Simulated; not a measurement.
# Ca3Li3Hg3, a composed functional: a self-consistent calculation at fixed positions

Program: an electronic-structure code (development build), plane waves with its own PAW datasets. The cell is a known structure type with other elements put in, at an estimated volume. It was generated, and needn't be a real material.

## Input

Lengths are in Å, energies in eV and positions fractional. Keys for the starting density, mixing and convergence are left out.

```yaml
crystal:
  lattice:
    - [2.424352, 4.199097, 0.0]
    - [-2.424352, 4.199097, 0.0]
    - [0.0, 0.0, 10.802199]
  atoms:
    - { symbol: Ca, position: [0.0, 0.0, 0.3342] }
    - { symbol: Ca, position: [0.0, 0.0, 0.6658] }
    - { symbol: Ca, position: [0.0, 0.0, 0.0] }
    - { symbol: Li, position: [0.6667, 0.6666, 0.208] }
    - { symbol: Li, position: [0.6666, 0.6667, 0.792] }
    - { symbol: Li, position: [0.3333, 0.3334, 0.5] }
    - { symbol: Hg, position: [0.3333, 0.3334, 0.1533] }
    - { symbol: Hg, position: [0.3334, 0.3333, 0.8467] }
    - { symbol: Hg, position: [0.6667, 0.6666, 0.5] }
kpoints:
  mp_grid: { grid: [4, 4, 2], shift: [0.0, 0.0, 0.0] }
magnetization:
  spin_polarized: false
scf:
  occupations: { method: fermi_dirac }
  lower_state_search: "off"
hamiltonian:
  pseudopotentials: { kind: paw }
  xc: { exchange: b88, correlation: vwn5 }
basis:
  ecutwfc: 420
```

## Result

- Free energy: -48008.4783 eV per cell, -5334.2754 eV per atom (its zero depends on the PAW datasets)
- Energy extrapolated to zero smearing: -48008.3729 eV per cell
- Valence electrons: 99
- k-points at the start of the run: 20
- Spin: not polarised

Electrons near each atom are the smooth valence density's integral over a sphere (radii in Å: Ca 1.40, Li 1.40, Hg 1.40). The spheres may overlap, only waves up to 11 Å⁻¹ are summed, and the values aren't ionic charges.

| Atom | Electrons |
|---|---|
| Ca 1 | 8.42 |
| Ca 2 | 8.42 |
| Ca 3 | 8.41 |
| Li 4 | 2.64 |
| Li 5 | 2.64 |
| Li 6 | 2.65 |
| Hg 7 | 18.66 |
| Hg 8 | 18.66 |
| Hg 9 | 18.68 |

Long-wave Fourier components of the smooth valence density, as its integral over the cell times exp(-iG·r), in electrons:

| h k l | d, Å | Re | Im |
|---|---|---|---|
| 0 0 1 | 10.802 | 1.27 | 0.00 |
| 0 0 2 | 5.401 | 3.59 | 0.00 |
| 0 1 0 | 4.199 | -5.56 | -11.6 |
| 1 0 0 | 4.199 | -5.55 | -11.6 |
| 1 1 0 | 4.199 | -5.54 | 11.6 |
| 0 1 1 | 3.914 | -0.60 | -25.1 |
| 0 1 -1 | 3.914 | -0.60 | -25.1 |
| 1 0 1 | 3.914 | -0.61 | -25.1 |
| 1 0 -1 | 3.914 | -0.61 | -25.1 |
| 1 1 1 | 3.914 | -0.60 | 25.1 |
| 1 1 -1 | 3.914 | -0.60 | 25.1 |
| 0 0 3 | 3.601 | -28.0 | 0.00 |
| 0 1 2 | 3.315 | -1.22 | 15.3 |
| 0 1 -2 | 3.315 | -1.23 | 15.3 |

This state isn't known to be the ground state.
